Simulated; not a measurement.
# Hf4Au4, PBE: a self-consistent calculation at fixed positions

Program: an electronic-structure code (development build), plane waves with its own PAW datasets. The cell is a known structure type with other elements put in, at an estimated volume. It was generated, and needn't be a real material.

## Input

Lengths are in Å, energies in eV and positions fractional. Keys for the starting density, mixing and convergence are left out.

```yaml
crystal:
  lattice:
    - [6.662862, 0.0, 0.0]
    - [0.0, 3.465421, 0.0]
    - [-0.360722, 0.0, 6.575513]
  atoms:
    - { symbol: Hf, position: [0.318, 0.25, 0.9211] }
    - { symbol: Hf, position: [0.682, 0.75, 0.0789] }
    - { symbol: Au, position: [0.4737, 0.25, 0.3092] }
    - { symbol: Au, position: [0.5263, 0.75, 0.6908] }
    - { symbol: Au, position: [0.0076, 0.25, 0.1871] }
    - { symbol: Au, position: [0.9924, 0.75, 0.8129] }
    - { symbol: Hf, position: [0.8215, 0.25, 0.5492] }
    - { symbol: Hf, position: [0.1785, 0.75, 0.4508] }
kpoints:
  mp_grid: { grid: [3, 5, 3], shift: [0.5, 0.0, 0.0] }
magnetization:
  spin_polarized: false
scf:
  occupations: { method: fermi_dirac }
  lower_state_search: "off"
hamiltonian:
  pseudopotentials: { kind: paw }
  xc: pbe
basis:
  ecutwfc: 420
```

## Result

- Free energy: -115484.0822 eV per cell, -14435.5103 eV per atom (its zero depends on the PAW datasets)
- Energy extrapolated to zero smearing: -115483.9587 eV per cell
- Valence electrons: 180
- k-points at the start of the run: 15
- Spin: not polarised

Electrons near each atom are the smooth valence density's integral over a sphere (radii in Å: Hf 1.40, Au 1.40). The spheres may overlap, only waves up to 11 Å⁻¹ are summed, and the values aren't ionic charges.

| Atom | Electrons |
|---|---|
| Hf 1 | 24.05 |
| Hf 2 | 24.05 |
| Au 3 | 18.17 |
| Au 4 | 18.17 |
| Au 5 | 18.18 |
| Au 6 | 18.18 |
| Hf 7 | 24.13 |
| Hf 8 | 24.13 |

Long-wave Fourier components of the smooth valence density, as the integral over the cell of the density times exp(-iG·r), in electrons:

| h k l | d, Å | Re | Im |
|---|---|---|---|
| 1 0 0 | 6.653 | 1.39 | 0.00 |
| 0 0 1 | 6.575 | -2.72 | 0.00 |
| 1 0 -1 | 4.810 | -11.7 | 0.00 |
| 1 0 1 | 4.554 | -9.96 | 0.00 |
| 2 0 0 | 3.326 | 2.14 | 0.00 |
| 0 0 2 | 3.288 | 13.8 | 0.00 |
| 1 1 0 | 3.074 | -5.36 | 0.00 |
| 1 -1 0 | 3.074 | 5.36 | 0.00 |
| 0 1 1 | 3.066 | -16.8 | 0.00 |
| 0 1 -1 | 3.066 | 16.8 | 0.00 |
| 2 0 -1 | 3.036 | 17.3 | 0.00 |
| 1 0 -2 | 3.014 | -41.5 | 0.00 |
| 2 0 1 | 2.905 | -14.0 | 0.00 |
| 1 0 2 | 2.885 | 50.0 | 0.00 |

This state isn't known to be the ground state.
